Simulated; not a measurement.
# Pd4Si2O8, r2SCAN: a self-consistent calculation at fixed positions

Program: an electronic-structure code (development build), plane waves with its own PAW datasets. The cell is a known structure type with other elements put in, at an estimated volume. It was generated, and needn't be a real material.

## Input

Lengths are in Å, energies in eV and positions fractional. Keys for the starting density, mixing and convergence are left out.

```yaml
crystal:
  lattice:
    - [0.0, 4.22505865, 4.22505865]
    - [4.22505865, 0.0, 4.22505865]
    - [4.22505865, 4.22505865, 0.0]
  atoms:
    - { symbol: Pd, position: [0.625, 0.625, 0.625] }
    - { symbol: Pd, position: [0.125, 0.625, 0.625] }
    - { symbol: Pd, position: [0.625, 0.625, 0.125] }
    - { symbol: Pd, position: [0.625, 0.125, 0.625] }
    - { symbol: Si, position: [0.0, 0.0, 0.0] }
    - { symbol: Si, position: [0.25, 0.25, 0.25] }
    - { symbol: O, position: [0.3688, 0.3688, 0.3688] }
    - { symbol: O, position: [0.3564, 0.8812, 0.8812] }
    - { symbol: O, position: [0.3688, 0.3688, 0.8936] }
    - { symbol: O, position: [0.8812, 0.3564, 0.8812] }
    - { symbol: O, position: [0.8936, 0.3688, 0.3688] }
    - { symbol: O, position: [0.8812, 0.8812, 0.8812] }
    - { symbol: O, position: [0.3688, 0.8936, 0.3688] }
    - { symbol: O, position: [0.8812, 0.8812, 0.3564] }
kpoints:
  mp_grid: { grid: [4, 4, 4], shift: [0.0, 0.0, 0.0] }
magnetization:
  spin_polarized: false
scf:
  occupations: { method: fermi_dirac, width: 0.0198 }
  lower_state_search: "off"
hamiltonian:
  pseudopotentials: { kind: paw }
  xc: r2scan
basis:
  ecutwfc: 500
```

## Result

- Free energy: -33763.0015 eV per cell, -2411.6430 eV per atom (its zero depends on the PAW datasets)
- Energy extrapolated to zero smearing: -33762.9814 eV per cell
- Valence electrons: 128
- k-points at the start of the run: 8
- Spin: not polarised

Electrons near each atom are the smooth valence density's integral over a sphere (radii in Å: Pd 1.40, Si 1.40, O 0.95). The spheres may overlap, only waves up to 11 Å⁻¹ are summed, and the values aren't ionic charges.

| Atom | Electrons |
|---|---|
| Pd 1 | 17.35 |
| Pd 2 | 17.35 |
| Pd 3 | 17.35 |
| Pd 4 | 17.35 |
| Si 5 | 5.51 |
| Si 6 | 5.51 |
| O 7 | 5.76 |
| O 8 | 5.76 |
| O 9 | 5.76 |
| O 10 | 5.76 |
| O 11 | 5.76 |
| O 12 | 5.76 |
| O 13 | 5.76 |
| O 14 | 5.76 |

Long-wave Fourier components of the smooth valence density, as its integral over the cell times exp(-iG·r), in electrons:

| h k l | d, Å | Re | Im |
|---|---|---|---|
| 0 0 1 | 4.879 | -17.1 | 17.1 |
| 0 1 0 | 4.879 | -17.1 | 17.1 |
| 1 0 0 | 4.879 | -17.1 | 17.1 |
| 1 1 1 | 4.879 | -17.1 | -17.1 |
| 0 1 -1 | 2.988 | 1.92 | 0.00 |
| 1 0 -1 | 2.988 | 1.92 | 0.00 |
| 1 1 2 | 2.988 | 1.92 | 0.00 |
| 1 2 1 | 2.988 | 1.92 | 0.00 |
| 1 -1 0 | 2.988 | 1.92 | 0.00 |
| 2 1 1 | 2.988 | 1.92 | 0.00 |
| 0 1 2 | 2.548 | 15.2 | 15.2 |
| 0 2 1 | 2.548 | 15.2 | 15.2 |
| 1 0 2 | 2.548 | 15.2 | 15.2 |
| 1 1 -1 | 2.548 | 15.2 | -15.2 |

This state isn't known to be the ground state.
